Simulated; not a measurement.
# YCl6LiZn2, a composed functional: a self-consistent calculation at fixed positions

Program: an electronic-structure code (development build), plane waves with its own PAW datasets. The cell is a known structure type with other elements put in, at an estimated volume. It was generated, and needn't be a real material.

## Input

Lengths are in Å, energies in eV and positions fractional. Keys for the starting density, mixing and convergence are left out.

```yaml
crystal:
  lattice:
    - [0.0, 4.897484, 4.897484]
    - [4.897484, 0.0, 4.897484]
    - [4.897484, 4.897484, 0.0]
  atoms:
    - { symbol: "Y", position: [0.0, 0.0, 0.0] }
    - { symbol: Cl, position: [0.74954, 0.25046, 0.25046] }
    - { symbol: Cl, position: [0.25046, 0.74954, 0.25046] }
    - { symbol: Cl, position: [0.25046, 0.74954, 0.74954] }
    - { symbol: Cl, position: [0.74954, 0.25046, 0.74954] }
    - { symbol: Cl, position: [0.25046, 0.25046, 0.74954] }
    - { symbol: Cl, position: [0.74954, 0.74954, 0.25046] }
    - { symbol: Li, position: [0.5, 0.5, 0.5] }
    - { symbol: Zn, position: [0.25, 0.25, 0.25] }
    - { symbol: Zn, position: [0.75, 0.75, 0.75] }
kpoints:
  mp_grid: { grid: [2, 2, 2], shift: [0, 0, 0] }
magnetization:
  spin_polarized: false
scf:
  occupations: { method: fermi_dirac, width: 0.0454 }
hamiltonian:
  pseudopotentials: { kind: paw }
  xc:
    exchange: pbe
    correlation: pbe
    exx: { coeff: 0.308, omega: 0.14 }
basis:
  ecutwfc: 420
```

## Result

The hybrid ran on the mesh above. Its free energy and density were then corrected to a 3×3×3 mesh, by adding the change that a PBE run showed between the two meshes.

- Free energy: -17187.7003 eV per cell, -1718.7700 eV per atom (its zero depends on the PAW datasets)
- Valence electrons: 80
- k-points at the start of the run: 3
- Spin: not polarised

Electrons near each atom are the smooth valence density's integral over a sphere (radii in Å: Y 1.40, Cl 1.28, Li 1.40, Zn 1.40). The spheres may overlap, only waves up to 11 Å⁻¹ are summed, and the values aren't ionic charges.

| Atom | Electrons |
|---|---|
| Y 1 | 9.18 |
| Cl 2 | 6.30 |
| Cl 3 | 6.30 |
| Cl 4 | 6.30 |
| Cl 5 | 6.30 |
| Cl 6 | 6.30 |
| Cl 7 | 6.30 |
| Li 8 | 2.87 |
| Zn 9 | 10.49 |
| Zn 10 | 10.49 |

Long-wave Fourier components of the smooth valence density, as its integral over the cell times exp(-iG·r), in electrons:

| h k l | d, Å | Re | Im |
|---|---|---|---|
| 0 0 1 | 5.655 | 5.94 | 0.00 |
| 0 1 0 | 5.655 | 5.94 | 0.00 |
| 1 0 0 | 5.655 | 5.94 | 0.00 |
| 1 1 1 | 5.655 | 5.94 | 0.00 |
| 0 1 1 | 4.897 | 0.95 | 0.00 |
| 1 0 1 | 4.897 | 0.95 | 0.00 |
| 1 1 0 | 4.897 | 0.95 | 0.00 |
| 0 1 -1 | 3.463 | 17.4 | 0.00 |
| 1 0 -1 | 3.463 | 17.4 | 0.00 |
| 1 1 2 | 3.463 | 17.4 | 0.00 |
| 1 2 1 | 3.463 | 17.4 | 0.00 |
| 1 -1 0 | 3.463 | 17.4 | 0.00 |
| 2 1 1 | 3.463 | 17.4 | 0.00 |
| 0 1 2 | 2.953 | 3.35 | 0.00 |

This state isn't known to be the ground state.
